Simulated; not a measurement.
# Te6Cr2Si2, PBE: a self-consistent calculation at fixed positions

Program: an electronic-structure code (development build), plane waves with its own PAW datasets. The cell is a known structure type with other elements put in, then strained and with its atoms displaced. It was generated, and needn't be a real material.

## Input

Lengths are in Å, energies in eV and positions fractional. Keys for the starting density, mixing and convergence are left out.

```yaml
crystal:
  lattice:
    - [7.065529, -0.139511, 0.030842]
    - [-3.653584, 6.118212, -0.0786]
    - [-3.54217, 2.012894, 6.844674]
  atoms:
    - { symbol: Te, position: [0.90142, 0.717492, 0.722648] }
    - { symbol: Te, position: [0.291535, 0.446386, 0.753347] }
    - { symbol: Te, position: [0.545905, 0.075767, 0.768292] }
    - { symbol: Te, position: [0.07026, 0.284267, 0.232864] }
    - { symbol: Te, position: [0.728716, 0.54723, 0.252725] }
    - { symbol: Te, position: [0.473742, 0.906708, 0.261777] }
    - { symbol: Cr, position: [0.337353, 0.657223, 0.009938] }
    - { symbol: Cr, position: [0.683958, 0.372415, 0.999531] }
    - { symbol: Si, position: [0.036095, 0.922344, 0.156959] }
    - { symbol: Si, position: [0.926185, 0.029416, 0.811946] }
kpoints:
  mp_grid: { grid: [3, 3, 3], shift: [0.0, 0.5, 0.5] }
magnetization:
  spin_polarized: false
scf:
  occupations: { method: methfessel_paxton, width: 0.0101 }
  lower_state_search: "off"
hamiltonian:
  pseudopotentials: { kind: paw }
  xc: pbe
basis:
  ecutwfc: 420
```

## Result

- Free energy: -49904.6127 eV per cell, -4990.4613 eV per atom (its zero depends on the PAW datasets)
- Energy extrapolated to zero smearing: -49904.6126 eV per cell
- Valence electrons: 132
- k-points at the start of the run: 14
- Spin: not polarised

Electrons near each atom are the smooth valence density's integral over a sphere (radii in Å: Te 1.40, Cr 1.40, Si 1.40). The spheres may overlap, only waves up to 11 Å⁻¹ are summed, and the values aren't ionic charges.

| Atom | Electrons |
|---|---|
| Te 1 | 14.07 |
| Te 2 | 14.04 |
| Te 3 | 14.03 |
| Te 4 | 14.06 |
| Te 5 | 14.16 |
| Te 6 | 13.99 |
| Cr 7 | 13.03 |
| Cr 8 | 13.11 |
| Si 9 | 3.23 |
| Si 10 | 3.24 |

Long-wave Fourier components of the smooth valence density, as its integral over the cell times exp(-iG·r), in electrons:

| h k l | d, Å | Re | Im |
|---|---|---|---|
| 0 0 1 | 6.880 | 28.2 | -0.67 |
| 1 -1 -1 | 5.913 | -16.6 | -1.43 |
| 0 1 0 | 5.833 | -18.2 | 3.00 |
| 1 0 0 | 5.752 | -14.6 | 5.36 |
| 1 -1 0 | 5.360 | -9.44 | 2.27 |
| 1 0 -1 | 5.191 | -14.4 | 1.18 |
| 0 1 1 | 5.169 | -13.9 | -1.22 |
| 0 1 -1 | 3.965 | -9.45 | -4.29 |
| 1 -1 -2 | 3.933 | -4.98 | 2.16 |
| 1 0 1 | 3.904 | -5.11 | -2.53 |
| 1 -2 -1 | 3.561 | -9.36 | 4.66 |
| 2 -1 -1 | 3.531 | -2.58 | 0.68 |
| 1 -1 1 | 3.466 | -1.32 | 5.20 |
| 1 1 0 | 3.442 | -9.28 | -3.39 |

This state isn't known to be the ground state.
